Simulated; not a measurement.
# Co5Gd, r2SCAN: a self-consistent calculation at fixed positions

Program: an electronic-structure code (development build), plane waves with its own PAW datasets. The cell matches entry 1524812 of the Crystallography Open Database, at 0.974 times its volume per atom.

## Input

Lengths are in Å, energies in eV and positions fractional. Keys for the starting density, mixing and convergence are left out.

```yaml
crystal:
  lattice:
    - [4.9163521, 0.0, 0.0]
    - [-2.45817605, 4.25768978, 0.0]
    - [0.0, 0.0, 3.95389688]
  atoms:
    - { symbol: Co, position: [0.5, 0.0, 0.5] }
    - { symbol: Co, position: [0.5, 0.5, 0.5] }
    - { symbol: Co, position: [0.0, 0.5, 0.5] }
    - { symbol: Co, position: [0.3333, 0.6667, 0.0] }
    - { symbol: Co, position: [0.6666, 0.3333, 0.0] }
    - { symbol: Gd, position: [0.0, 0.0, 0.0] }
kpoints:
  mp_grid: { grid: [4, 4, 5], shift: [0.0, 0.0, 0.5] }
magnetization:
  spin_polarized: true
scf:
  occupations: { method: fermi_dirac }
hamiltonian:
  pseudopotentials: { kind: paw }
  xc: r2scan
basis:
  ecutwfc: 500
```

## Result

- Free energy: -35004.5419 eV per cell, -5834.0903 eV per atom (its zero depends on the PAW datasets)
- Energy extrapolated to zero smearing: -35004.4473 eV per cell
- Valence electrons: 103
- k-points at the start of the run: 42 (the crystal's symmetry wasn't imposed)
- Spin: collinear
- Total spin moment of the cell: about 0.5 μB

Electrons near each atom are the smooth valence density's integral over a sphere (radii in Å: Co 1.39, Gd 1.40). The spheres may overlap, only waves up to 11 Å⁻¹ are summed, and the values aren't ionic charges. The spin moments are the program's own, from other spheres that don't overlap.

| Atom | Electrons | Spin moment, μB |
|---|---|---|
| Co 1 | 16.94 | 1.83 |
| Co 2 | 16.95 | 1.82 |
| Co 3 | 16.94 | 1.83 |
| Co 4 | 16.95 | 1.79 |
| Co 5 | 16.95 | 1.79 |
| Gd 6 | 15.80 | -7.29 |

Long-wave Fourier components of the smooth valence density, as its integral over the cell times exp(-iG·r), in electrons:

| h k l | d, Å | Re | Im |
|---|---|---|---|
| 0 1 0 | 4.258 | -15.7 | 0.00 |
| 1 0 0 | 4.258 | -15.7 | 0.00 |
| 1 -1 0 | 4.258 | -15.7 | 0.00 |
| 0 0 1 | 3.954 | -1.36 | 0.00 |
| 0 1 1 | 2.897 | 10.1 | 0.00 |
| 0 1 -1 | 2.897 | 10.1 | 0.00 |
| 1 0 1 | 2.897 | 10.1 | 0.00 |
| 1 0 -1 | 2.897 | 10.1 | 0.00 |
| 1 -1 1 | 2.897 | 10.1 | 0.00 |
| 1 -1 -1 | 2.897 | 10.1 | 0.00 |
| 1 1 0 | 2.458 | 19.7 | 0.01 |
| 1 -2 0 | 2.458 | 19.7 | 0.01 |
| 2 -1 0 | 2.458 | 19.7 | 0.01 |
| 0 2 0 | 2.129 | 27.1 | 0.00 |

This state isn't known to be the ground state.
